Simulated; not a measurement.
# HoSb, a composed functional: a self-consistent calculation at fixed positions

Program: an electronic-structure code (development build), plane waves with its own PAW datasets. The cell is a known structure type with other elements put in, at an estimated volume. It was generated, and needn't be a real material.

## Input

Lengths are in Å, energies in eV and positions fractional. Keys for the starting density, mixing and convergence are left out.

```yaml
crystal:
  lattice:
    - [0.0, 3.041775, 3.041775]
    - [3.041775, 0.0, 3.041775]
    - [3.041775, 3.041775, 0.0]
  atoms:
    - { symbol: Ho, position: [0.0, 0.0, 0.0] }
    - { symbol: Sb, position: [0.5, 0.5, 0.5] }
kpoints:
  mp_grid: { grid: [5, 5, 5], shift: [0.0, 0.0, 0.0] }
magnetization:
  spin_polarized: false
scf:
  occupations: { method: fermi_dirac, width: 0.0761 }
  lower_state_search: "off"
hamiltonian:
  pseudopotentials: { kind: paw }
  xc: { exchange: { rpw86: 0.39, slater: 0.61 }, correlation: lda }
basis:
  ecutwfc: 420
```

## Result

- Free energy: -17677.3359 eV per cell, -8838.6680 eV per atom (its zero depends on the PAW datasets)
- Energy extrapolated to zero smearing: -17677.0943 eV per cell
- Valence electrons: 36
- k-points at the start of the run: 10
- Spin: not polarised

Electrons near each atom are the smooth valence density's integral over a sphere (radii in Å: Ho 1.40, Sb 1.40). The spheres may overlap, only waves up to 11 Å⁻¹ are summed, and the values aren't ionic charges.

| Atom | Electrons |
|---|---|
| Ho 1 | 18.98 |
| Sb 2 | 13.35 |

Long-wave Fourier components of the smooth valence density, as its integral over the cell times exp(-iG·r), in electrons:

| h k l | d, Å | Re | Im |
|---|---|---|---|
| 0 0 1 | 3.512 | 4.85 | 0.00 |
| 0 1 0 | 3.512 | 4.85 | 0.00 |
| 1 0 0 | 3.512 | 4.85 | 0.00 |
| 1 1 1 | 3.512 | 4.85 | 0.00 |
| 0 1 1 | 3.042 | 22.7 | 0.00 |
| 1 0 1 | 3.042 | 22.7 | 0.00 |
| 1 1 0 | 3.042 | 22.7 | 0.00 |
| 0 1 -1 | 2.151 | 16.6 | 0.00 |
| 1 0 -1 | 2.151 | 16.6 | 0.00 |
| 1 1 2 | 2.151 | 16.6 | 0.00 |
| 1 -1 0 | 2.151 | 16.6 | 0.00 |
| 1 2 1 | 2.151 | 16.6 | 0.00 |
| 2 1 1 | 2.151 | 16.6 | 0.00 |
| 0 1 2 | 1.834 | 3.26 | 0.00 |

This state isn't known to be the ground state.
